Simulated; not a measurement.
# Si2Cu2Pr2, LDA: a self-consistent calculation at fixed positions

Program: an electronic-structure code (development build), plane waves with its own PAW datasets. The cell is strained, with displaced atoms. It was generated, and needn't be a real material.

## Input

Lengths are in Å, energies in eV and positions fractional. Keys for the starting density, mixing and convergence are left out.

```yaml
crystal:
  lattice:
    - [4.226562, 0.049031, -0.086599]
    - [-2.070819, 3.698414, 0.051751]
    - [-0.162204, 0.018279, 8.463489]
  atoms:
    - { symbol: Si, position: [0.30678, 0.551317, 0.768955] }
    - { symbol: Si, position: [0.617727, 0.302033, 0.233376] }
    - { symbol: Cu, position: [0.366141, 0.629515, 0.226256], spin: 1, spin_axis: [-0.01916, 0.00216, 0.99981] }
    - { symbol: Cu, position: [0.646041, 0.315932, 0.754741], spin: -1, spin_axis: [-0.01916, 0.00216, 0.99981] }
    - { symbol: Pr, position: [0.911595, 0.918916, 0.986441], spin: 2, spin_axis: [-0.01916, 0.00216, 0.99981] }
    - { symbol: Pr, position: [0.990394, 0.979583, 0.506267], spin: -2, spin_axis: [-0.01916, 0.00216, 0.99981] }
kpoints:
  mp_grid: { grid: [5, 5, 2], shift: [0.5, 0.5, 0.0] }
magnetization:
  noncollinear: true
  spin_orbit: false
scf:
  occupations: { method: fermi_dirac }
hamiltonian:
  pseudopotentials: { kind: paw }
  xc: lda
basis:
  ecutwfc: 420
```

## Result

- Free energy: -27834.4126 eV per cell, -4639.0688 eV per atom (its zero depends on the PAW datasets)
- Energy extrapolated to zero smearing: -27834.0275 eV per cell
- Valence electrons: 72
- k-points at the start of the run: 26
- Spin: spinor wavefunctions
- Total spin moment of the cell: about (0.0, 0.0, -0.3) μB

Electrons near each atom are the smooth valence density's integral over a sphere (radii in Å: Si 1.40, Cu 1.40, Pr 1.40). The spheres may overlap, only waves up to 11 Å⁻¹ are summed, and the values aren't ionic charges. The spin moments are the program's own, under a smooth weight round each atom that overlaps its neighbours', so an atom can show some of a neighbour's spin and they needn't add up to the total.

| Atom | Electrons | Spin moment (x, y, z), μB |
|---|---|---|
| Si 1 | 3.52 | 0.00, 0.00, 0.00 |
| Si 2 | 3.41 | 0.00, 0.00, 0.00 |
| Cu 3 | 18.71 | 0.00, 0.00, 0.00 |
| Cu 4 | 18.77 | 0.00, 0.00, -0.01 |
| Pr 5 | 10.41 | -0.04, 0.00, 1.86 |
| Pr 6 | 10.35 | 0.04, -0.01, -2.02 |

Long-wave Fourier components of the smooth valence density, as the integral over the cell of the density times exp(-iG·r), in electrons:

| h k l | d, Å | Re | Im |
|---|---|---|---|
| 0 0 1 | 8.458 | 4.04 | 1.61 |
| 0 0 2 | 4.229 | -20.2 | -3.04 |
| 0 1 0 | 3.722 | -6.07 | 0.33 |
| 1 0 0 | 3.710 | -8.81 | 4.58 |
| 1 -1 0 | 3.637 | 4.75 | 1.92 |
| 1 0 -1 | 3.439 | 18.4 | -0.47 |
| 0 1 1 | 3.413 | 20.1 | 7.59 |
| 0 1 -1 | 3.400 | -25.7 | -0.51 |
| 1 -1 -1 | 3.387 | -26.1 | 7.32 |
| 1 0 1 | 3.358 | -24.3 | 3.71 |
| 1 -1 1 | 3.298 | 25.0 | -2.02 |
| 1 0 -2 | 2.835 | 31.9 | -0.56 |
| 0 0 3 | 2.819 | -8.09 | 0.58 |
| 1 -1 -2 | 2.809 | 13.8 | -1.77 |

This state isn't known to be the ground state. An open f shell has many self-consistent states, and a run often ends in a higher one.
